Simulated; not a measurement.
# Cu4NiSi2S7, a composed functional: a self-consistent calculation at fixed positions

Program: an electronic-structure code (development build), plane waves with its own PAW datasets. The cell is a slab in vacuum. It was generated, and needn't be a real material.

## Input

Lengths are in Å, energies in eV and positions fractional. Keys for the starting density, mixing and convergence are left out.

```yaml
crystal:
  lattice:
    - [10.913965, 0.0, 0.0]
    - [-1.107728, -5.090338, 0.0]
    - [0.0, 0.0, 20.93250972]
  atoms:
    - { symbol: Cu, position: [0.6196, 0.94748, 0.53323561] }
    - { symbol: Cu, position: [0.887433, 0.58123, 0.5423446] }
    - { symbol: Ni, position: [0.936218, 0.096741, 0.45138821] }
    - { symbol: Cu, position: [0.371936, 0.32005, 0.50749579] }
    - { symbol: Cu, position: [0.116262, 0.195424, 0.59393307] }
    - { symbol: Si, position: [0.678425, 0.395116, 0.42053636] }
    - { symbol: Si, position: [0.159423, 0.677998, 0.48248178] }
    - { symbol: S, position: [0.552819, 0.162988, 0.4579098] }
    - { symbol: S, position: [0.306286, 0.535424, 0.43946079] }
    - { symbol: S, position: [0.465007, 0.572007, 0.56937711] }
    - { symbol: S, position: [0.035283, 0.378377, 0.50229628] }
    - { symbol: S, position: [0.760032, 0.714209, 0.4811991] }
    - { symbol: S, position: [0.076712, 0.940516, 0.40606693] }
    - { symbol: S, position: [0.253673, 0.970136, 0.53566009] }
kpoints:
  mp_grid: { grid: [2, 4, 1], shift: [0.5, 0.5, 0.0] }
magnetization:
  spin_polarized: false
scf:
  occupations: { method: fermi_dirac, width: 0.0175 }
  lower_state_search: "off"
hamiltonian:
  pseudopotentials: { kind: paw }
  xc: { exchange: { slater: 0.83, rpw86: 0.17 }, correlation: pbe }
efield:
  axis: 3
  dipole_correction: true
  amplitude: -0.126
basis:
  ecutwfc: 420
```

## Result

- Free energy: -39189.6591 eV per cell, -2799.2614 eV per atom (its zero depends on the PAW datasets)
- Energy extrapolated to zero smearing: -39189.6492 eV per cell
- Valence electrons: 144
- k-points at the start of the run: 4
- Spin: not polarised

Electrons near each atom are the smooth valence density's integral over a sphere (radii in Å: Cu 1.40, Ni 1.38, Si 1.40, S 1.32). The spheres may overlap, only waves up to 11 Å⁻¹ are summed, and the values aren't ionic charges.

| Atom | Electrons |
|---|---|
| Cu 1 | 18.47 |
| Cu 2 | 18.53 |
| Ni 3 | 17.94 |
| Cu 4 | 19.52 |
| Cu 5 | 18.15 |
| Si 6 | 3.95 |
| Si 7 | 4.55 |
| S 8 | 5.73 |
| S 9 | 5.48 |
| S 10 | 5.35 |
| S 11 | 6.01 |
| S 12 | 5.51 |
| S 13 | 5.21 |
| S 14 | 5.60 |

Long-wave Fourier components of the smooth valence density, as its integral over the cell times exp(-iG·r), in electrons:

| h k l | d, Å | Re | Im |
|---|---|---|---|
| 0 0 1 | 20.933 | -134 | 8.74 |
| 1 0 0 | 10.664 | 15.8 | -2.63 |
| 0 0 2 | 10.466 | 109 | -15.6 |
| 1 0 1 | 9.502 | -8.24 | 1.36 |
| 1 0 -1 | 9.502 | -17.1 | 0.32 |
| 1 0 2 | 7.470 | -2.24 | 3.64 |
| 1 0 -2 | 7.470 | 11.1 | 3.63 |
| 0 0 3 | 6.978 | -74.8 | 19.2 |
| 1 0 3 | 5.839 | 11.6 | -10.7 |
| 1 0 -3 | 5.839 | 0.51 | -6.20 |
| 2 0 0 | 5.332 | 15.7 | 4.46 |
| 0 0 4 | 5.233 | 41.3 | -19.0 |
| 2 0 1 | 5.167 | -6.74 | -7.47 |
| 2 0 -1 | 5.167 | -21.8 | -6.88 |

This state isn't known to be the ground state.
